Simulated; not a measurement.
# Nd2TiSe2O5, a composed functional +U: a self-consistent calculation at fixed positions

Program: an electronic-structure code (development build), plane waves with its own PAW datasets. The cell is a crystal's, with a point defect. It was generated, and needn't be a real material.

## Input

Lengths are in Å, energies in eV and positions fractional. Keys for the starting density, mixing and convergence are left out.

```yaml
crystal:
  lattice:
    - [-0.081735, 4.089024, -0.095693]
    - [3.891136, -0.081735, -0.028964]
    - [1.99148, 2.29035, -11.858269]
  atoms:
    - { symbol: Nd, position: [0.32769, 0.329452, 0.327508] }
    - { symbol: Nd, position: [0.664271, 0.661503, 0.670114] }
    - { symbol: Ti, position: [0.932528, 0.919776, 0.1519] }
    - { symbol: Se, position: [0.192953, 0.191166, 0.596475] }
    - { symbol: Se, position: [0.803345, 0.791789, 0.398821] }
    - { symbol: O, position: [0.584732, 0.098753, 0.804995] }
    - { symbol: O, position: [0.094035, 0.603461, 0.801647] }
    - { symbol: O, position: [0.407556, 0.915937, 0.194687] }
    - { symbol: O, position: [0.902899, 0.400386, 0.195307] }
    - { symbol: O, position: [0.998729, 0.981184, 0.008375] }
kpoints:
  mp_grid: { grid: [5, 5, 2], shift: [0.5, 0.5, 0.0] }
magnetization:
  spin_polarized: false
scf:
  occupations: { method: fermi_dirac }
hamiltonian:
  pseudopotentials: { kind: paw }
  xc: { exchange: { b88: 0.68, rpbe: 0.32 }, correlation: lda }
  hubbard:
    projectors: all-electron-ortho-atomic
    sites:
      - { species: Nd, l: f, u_eff: 5.44 }
      - { species: Ti, l: d, u_eff: 4.21 }
total_charge: 2
basis:
  ecutwfc: 420
```

## Result

- Free energy: -31292.2428 eV per cell, -3129.2243 eV per atom (its zero depends on the PAW datasets)
- Energy extrapolated to zero smearing: -31291.9970 eV per cell
- Valence electrons: 100
- k-points at the start of the run: 26
- Spin: not polarised

Electrons near each atom are the smooth valence density's integral over a sphere (radii in Å: Nd 1.40, Ti 1.40, Se 1.40, O 0.95). The spheres may overlap, only waves up to 11 Å⁻¹ are summed, and the values aren't ionic charges.

| Atom | Electrons |
|---|---|
| Nd 1 | 11.33 |
| Nd 2 | 11.28 |
| Ti 3 | 11.66 |
| Se 4 | 14.89 |
| Se 5 | 15.04 |
| O 6 | 5.19 |
| O 7 | 5.17 |
| O 8 | 5.62 |
| O 9 | 5.66 |
| O 10 | 5.44 |

Eigenvalues of the Hubbard occupation matrices (for one spin):

- Nd 1 4f: 0.01 0.01 0.02 0.02 0.02 0.48 0.99
- Nd 2 4f: 0.01 0.01 0.02 0.02 0.02 0.47 0.99
- Ti 3 3d: 0.08 0.20 0.21 0.21 0.33

Long-wave Fourier components of the smooth valence density, as its integral over the cell times exp(-iG·r), in electrons:

| h k l | d, Å | Re | Im |
|---|---|---|---|
| 0 0 1 | 11.785 | -17.1 | -10.0 |
| 0 0 2 | 5.892 | -17.7 | -10.0 |
| 1 0 1 | 4.056 | 10.2 | -4.77 |
| 1 0 0 | 3.991 | 12.7 | 3.39 |
| 0 0 3 | 3.928 | 4.00 | -2.32 |
| 0 1 1 | 3.846 | 10.9 | -3.49 |
| 0 1 0 | 3.826 | 11.9 | 4.53 |
| 1 0 2 | 3.696 | 2.71 | -8.69 |
| 1 0 -1 | 3.554 | 1.46 | 8.51 |
| 0 1 2 | 3.508 | 1.98 | -8.45 |
| 0 1 -1 | 3.463 | 2.26 | 8.18 |
| 1 0 3 | 3.163 | 15.5 | -4.58 |
| 0 1 3 | 3.024 | 15.5 | -2.83 |
| 1 0 -2 | 3.015 | 15.2 | 5.51 |

This state isn't known to be the ground state.
